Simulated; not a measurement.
# LaP, PBE: a self-consistent calculation at fixed positions

Program: an electronic-structure code (development build), plane waves with its own PAW datasets. The cell matches entry 1538844 of the Crystallography Open Database, at 1.006 times its volume per atom.

## Input

Lengths are in Å, energies in eV and positions fractional. Keys for the starting density, mixing and convergence are left out.

```yaml
crystal:
  lattice:
    - [0.0, 3.018533, 3.018533]
    - [3.018533, 0.0, 3.018533]
    - [3.018533, 3.018533, 0.0]
  atoms:
    - { symbol: La, position: [0.0, 0.0, 0.0] }
    - { symbol: P, position: [0.5, 0.5, 0.5] }
kpoints:
  mp_grid: { grid: [5, 5, 5], shift: [0.0, 0.0, 0.0] }
magnetization:
  spin_polarized: false
scf:
  occupations: { method: fermi_dirac }
  lower_state_search: "off"
hamiltonian:
  pseudopotentials: { kind: paw }
  xc: pbe
basis:
  ecutwfc: 420
```

## Result

- Free energy: -7008.9471 eV per cell, -3504.4735 eV per atom (its zero depends on the PAW datasets)
- Energy extrapolated to zero smearing: -7008.9373 eV per cell
- Valence electrons: 16
- k-points at the start of the run: 10
- Spin: not polarised

Electrons near each atom are the smooth valence density's integral over a sphere (radii in Å: La 1.40, P 1.39). The spheres may overlap, only waves up to 11 Å⁻¹ are summed, and the values aren't ionic charges.

| Atom | Electrons |
|---|---|
| La 1 | 8.18 |
| P 2 | 4.53 |

Long-wave Fourier components of the smooth valence density, as its integral over the cell times exp(-iG·r), in electrons:

| h k l | d, Å | Re | Im |
|---|---|---|---|
| 0 1 0 | 3.486 | 2.55 | 0.00 |
| 1 0 0 | 3.486 | 2.55 | 0.00 |
| 0 0 1 | 3.486 | 2.55 | 0.00 |
| 1 1 1 | 3.486 | 2.55 | 0.00 |
| 0 1 1 | 3.018 | 5.91 | 0.00 |
| 1 0 1 | 3.018 | 5.91 | 0.00 |
| 1 1 0 | 3.018 | 5.91 | 0.00 |
| 1 -1 0 | 2.134 | 2.27 | 0.00 |
| 0 1 -1 | 2.134 | 2.27 | 0.00 |
| 1 0 -1 | 2.134 | 2.27 | 0.00 |
| 1 2 1 | 2.134 | 2.27 | 0.00 |
| 2 1 1 | 2.134 | 2.27 | 0.00 |
| 1 1 2 | 2.134 | 2.27 | 0.00 |
| 1 -1 1 | 1.820 | 0.93 | 0.00 |

This state isn't known to be the ground state.
